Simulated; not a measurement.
# B2O12Li2Cd2TlHgN3, a composed functional: a self-consistent calculation at fixed positions

Program: an electronic-structure code (development build), plane waves with its own PAW datasets. The cell is a stack of two films. It was generated, and needn't be a real material.

## Input

Lengths are in Å, energies in eV and positions fractional. Keys for the starting density, mixing and convergence are left out.

```yaml
crystal:
  lattice:
    - [5.34277, 0.018936, -0.004667]
    - [0.039767, 5.639544, 0.060143]
    - [-0.00922, 0.109945, 10.378353]
  atoms:
    - { symbol: B, position: [0.469049, 0.20001, 0.208844] }
    - { symbol: B, position: [0.138672, 0.609101, 0.049861] }
    - { symbol: O, position: [0.629409, 0.339855, 0.288083] }
    - { symbol: O, position: [0.470614, 0.789846, 0.389916] }
    - { symbol: O, position: [0.215603, 0.183554, 0.243793] }
    - { symbol: O, position: [0.405778, 0.622086, 0.01628] }
    - { symbol: Li, position: [0.155983, 0.876808, 0.314135] }
    - { symbol: Li, position: [0.936401, 0.245144, 0.357266] }
    - { symbol: Cd, position: [0.639713, 0.694151, 0.195388] }
    - { symbol: Cd, position: [0.966973, 0.114588, 0.063314] }
    - { symbol: O, position: [0.035352, 0.743126, 0.146262] }
    - { symbol: O, position: [0.569127, 0.069806, 0.113064] }
    - { symbol: Tl, position: [0.20756, 0.291202, 0.644037] }
    - { symbol: Hg, position: [0.709878, 0.793274, 0.886077] }
    - { symbol: "N", position: [0.723335, 0.30407, 0.88737] }
    - { symbol: "N", position: [0.713804, 0.794885, 0.640174] }
    - { symbol: "N", position: [0.213178, 0.790796, 0.888763] }
    - { symbol: O, position: [0.7203, 0.288388, 0.762962] }
    - { symbol: O, position: [0.71023, 0.290133, 0.528051] }
    - { symbol: O, position: [0.458518, 0.783468, 0.647973] }
    - { symbol: O, position: [0.966271, 0.793611, 0.642688] }
    - { symbol: O, position: [0.21749, 0.536974, 0.8834] }
    - { symbol: O, position: [0.213696, 0.060483, 0.887406] }
kpoints:
  mp_grid: { grid: [4, 3, 2], shift: [0.5, 0.0, 0.0] }
magnetization:
  spin_polarized: false
scf:
  occupations: { method: fermi_dirac, width: 0.041 }
  lower_state_search: "off"
hamiltonian:
  pseudopotentials: { kind: paw }
  xc: { exchange: { slater: 0.13, pbe: 0.87 }, correlation: pbesol }
total_charge: 2
basis:
  ecutwfc: 420
```

## Result

- Free energy: -50308.7154 eV per cell, -2187.3355 eV per atom (its zero depends on the PAW datasets)
- Energy extrapolated to zero smearing: -50308.6474 eV per cell
- Valence electrons: 170
- k-points at the start of the run: 12
- Spin: not polarised

Electrons near each atom are the smooth valence density's integral over a sphere (radii in Å: B 1.15, O 0.95, Li 1.40, Cd 1.40, Tl 1.40, Hg 1.40, N 1.02). The spheres may overlap, only waves up to 11 Å⁻¹ are summed, and the values aren't ionic charges.

| Atom | Electrons |
|---|---|
| B 1 | 5.01 |
| B 2 | 3.96 |
| O 3 | 5.67 |
| O 4 | 5.29 |
| O 5 | 5.78 |
| O 6 | 5.69 |
| Li 7 | 3.37 |
| Li 8 | 3.25 |
| Cd 9 | 18.73 |
| Cd 10 | 18.68 |
| O 11 | 5.79 |
| O 12 | 5.79 |
| Tl 13 | 11.00 |
| Hg 14 | 18.44 |
| N 15 | 4.89 |
| N 16 | 5.13 |
| N 17 | 4.93 |
| O 18 | 5.67 |
| O 19 | 5.18 |
| O 20 | 5.49 |
| O 21 | 5.54 |
| O 22 | 5.58 |
| O 23 | 5.44 |

Long-wave Fourier components of the smooth valence density, as its integral over the cell times exp(-iG·r), in electrons:

| h k l | d, Å | Re | Im |
|---|---|---|---|
| 0 0 1 | 10.377 | 40.1 | -2.58 |
| 0 1 0 | 5.638 | 11.9 | 15.6 |
| 1 0 0 | 5.343 | -5.99 | 19.8 |
| 0 0 2 | 5.188 | -9.00 | -15.2 |
| 0 1 1 | 4.999 | 9.34 | 10.0 |
| 0 1 -1 | 4.911 | 12.5 | 14.2 |
| 1 0 -1 | 4.754 | 4.87 | -0.13 |
| 1 0 1 | 4.746 | 14.0 | 13.6 |
| 1 1 0 | 3.899 | 1.01 | -19.9 |
| 0 1 2 | 3.859 | 1.05 | -9.19 |
| 1 -1 0 | 3.858 | 25.9 | 20.5 |
| 0 1 -2 | 3.778 | 14.8 | -0.03 |
| 1 0 -2 | 3.726 | 13.0 | 5.08 |
| 1 0 2 | 3.718 | 13.3 | -15.0 |

This state isn't known to be the ground state.
